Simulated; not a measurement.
# Se6Cr2Ge2, r2SCAN +U: a self-consistent calculation at fixed positions

Program: an electronic-structure code (development build), plane waves with its own PAW datasets. The cell is a known structure type with other elements put in, then strained and with its atoms displaced. It was generated, and needn't be a real material.

## Input

Lengths are in Å, energies in eV and positions fractional. Keys for the starting density, mixing and convergence are left out.

```yaml
crystal:
  lattice:
    - [6.600535, 0.060874, -0.010441]
    - [-3.24755, 5.656812, 0.029261]
    - [-3.293145, 1.893094, 6.533627]
  atoms:
    - { symbol: Se, position: [0.877925, 0.761647, 0.711212] }
    - { symbol: Se, position: [0.254964, 0.452532, 0.739465] }
    - { symbol: Se, position: [0.529736, 0.089732, 0.724413] }
    - { symbol: Se, position: [0.075303, 0.262438, 0.234452] }
    - { symbol: Se, position: [0.716169, 0.55031, 0.261826] }
    - { symbol: Se, position: [0.479036, 0.9543, 0.259846] }
    - { symbol: Cr, position: [0.339029, 0.65772, 0.010096] }
    - { symbol: Cr, position: [0.652918, 0.343019, 0.96833] }
    - { symbol: Ge, position: [0.060446, 0.910332, 0.215328] }
    - { symbol: Ge, position: [0.945065, 0.037409, 0.851367] }
kpoints:
  mp_grid: { grid: [3, 4, 3], shift: [0.0, 0.5, 0.5] }
magnetization:
  spin_polarized: false
scf:
  occupations: { method: fermi_dirac }
  lower_state_search: "off"
hamiltonian:
  pseudopotentials: { kind: paw }
  xc: r2scan
  hubbard:
    projectors: all-electron-ortho-atomic
    sites: [{ species: Cr, l: d, u_eff: 2.91 }]
basis:
  ecutwfc: 500
```

## Result

- Free energy: -48234.4767 eV per cell, -4823.4477 eV per atom (its zero depends on the PAW datasets)
- Energy extrapolated to zero smearing: -48234.4141 eV per cell
- Valence electrons: 152
- k-points at the start of the run: 18
- Spin: not polarised

Electrons near each atom are the smooth valence density's integral over a sphere (radii in Å: Se 1.40, Cr 1.40, Ge 1.40). The spheres may overlap, only waves up to 11 Å⁻¹ are summed, and the values aren't ionic charges.

| Atom | Electrons |
|---|---|
| Se 1 | 15.05 |
| Se 2 | 14.95 |
| Se 3 | 14.91 |
| Se 4 | 15.03 |
| Se 5 | 15.01 |
| Se 6 | 14.91 |
| Cr 7 | 12.84 |
| Cr 8 | 12.84 |
| Ge 9 | 13.11 |
| Ge 10 | 13.08 |

Eigenvalues of the Hubbard occupation matrices (for one spin):

- Cr 7 3d: 0.06 0.18 0.28 0.88 0.97
- Cr 8 3d: 0.07 0.17 0.43 0.70 0.98

Long-wave Fourier components of the smooth valence density, as its integral over the cell times exp(-iG·r), in electrons:

| h k l | d, Å | Re | Im |
|---|---|---|---|
| 0 0 1 | 6.520 | 27.7 | -0.94 |
| 1 0 0 | 5.523 | 0.92 | 3.06 |
| 1 -1 -1 | 5.450 | 6.44 | 2.18 |
| 0 1 0 | 5.448 | 7.31 | 0.37 |
| 1 0 -1 | 4.957 | 1.05 | 0.18 |
| 0 1 1 | 4.934 | -1.41 | -4.87 |
| 1 -1 0 | 4.886 | 8.25 | -1.53 |
| 1 0 1 | 3.729 | -3.93 | -4.48 |
| 1 -1 -2 | 3.714 | -11.5 | 1.94 |
| 0 1 -1 | 3.692 | -7.26 | -2.35 |
| 1 1 0 | 3.314 | 2.94 | 5.28 |
| 2 -1 -1 | 3.300 | 17.7 | -4.43 |
| 1 -2 -1 | 3.261 | -0.44 | -9.26 |
| 0 0 2 | 3.260 | -59.2 | -1.68 |

This state isn't known to be the ground state.
